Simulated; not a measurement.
# Be8B2, a composed functional: a self-consistent calculation at fixed positions

Program: an electronic-structure code (development build), plane waves with its own PAW datasets. The cell is strained, with displaced atoms. It was generated, and needn't be a real material.

## Input

Lengths are in Å, energies in eV and positions fractional. Keys for the starting density, mixing and convergence are left out.

```yaml
crystal:
  lattice:
    - [3.316133, 0.002045, -0.01932]
    - [0.002045, 3.327212, -0.041112]
    - [-0.040429, -0.086032, 7.004548]
  atoms:
    - { symbol: Be, position: [0.003628, 0.003324, 0.005197] }
    - { symbol: Be, position: [0.489318, 0.514366, 0.997007] }
    - { symbol: Be, position: [0.008725, 0.488976, 0.48151] }
    - { symbol: Be, position: [0.499806, 0.996242, 0.521594] }
    - { symbol: B, position: [0.997333, 0.498102, 0.167586] }
    - { symbol: B, position: [0.501513, 0.996964, 0.832996] }
    - { symbol: Be, position: [0.995614, 0.009315, 0.308488] }
    - { symbol: Be, position: [0.521644, 0.503507, 0.313304] }
    - { symbol: Be, position: [0.489485, 0.497634, 0.692875] }
    - { symbol: Be, position: [0.005061, 0.010142, 0.701667] }
kpoints:
  mp_grid: { grid: [3, 3, 2], shift: [0, 0, 0] }
magnetization:
  spin_polarized: false
scf:
  occupations: { method: fermi_dirac, width: 0.0135 }
hamiltonian:
  pseudopotentials: { kind: paw }
  xc:
    exchange: pbe
    correlation: pbe
    exx: { coeff: 0.31, omega: 0.289 }
basis:
  ecutwfc: 420
```

## Result

The hybrid ran on the mesh above. Its free energy and density were then corrected to a 5×5×3 mesh, by adding the change that a PBE run showed between the two meshes.

- Free energy: -1055.0335 eV per cell, -105.5034 eV per atom (its zero depends on the PAW datasets)
- Valence electrons: 22
- k-points at the start of the run: 10
- Spin: not polarised

Electrons near each atom are the smooth valence density's integral over a sphere (radii in Å: Be 1.31, B 1.15). The spheres may overlap, only waves up to 11 Å⁻¹ are summed, and the values aren't ionic charges.

| Atom | Electrons |
|---|---|
| Be 1 | 2.49 |
| Be 2 | 2.45 |
| Be 3 | 2.62 |
| Be 4 | 2.60 |
| B 5 | 3.19 |
| B 6 | 3.22 |
| Be 7 | 2.65 |
| Be 8 | 2.64 |
| Be 9 | 2.67 |
| Be 10 | 2.66 |

Long-wave Fourier components of the smooth valence density, as its integral over the cell times exp(-iG·r), in electrons:

| h k l | d, Å | Re | Im |
|---|---|---|---|
| 0 0 1 | 7.003 | 0.37 | 0.06 |
| 0 0 2 | 3.501 | -1.02 | 0.09 |
| 0 1 0 | 3.326 | 0.00 | -0.08 |
| 0 1 -1 | 3.034 | 0.11 | -2.63 |
| 1 0 -1 | 3.010 | -0.12 | 2.76 |
| 1 0 1 | 2.984 | 0.24 | -2.77 |
| 0 1 1 | 2.976 | 0.04 | 2.78 |
| 0 1 -2 | 2.442 | 0.00 | -1.51 |
| 1 0 -2 | 2.422 | 0.04 | 1.45 |
| 1 0 2 | 2.394 | -0.10 | -1.56 |
| 0 1 2 | 2.382 | -0.08 | 1.44 |
| 1 1 0 | 2.350 | -0.76 | -0.16 |
| 1 -1 0 | 2.347 | -0.76 | 0.14 |
| 0 0 3 | 2.334 | -1.00 | -0.07 |

This state isn't known to be the ground state.
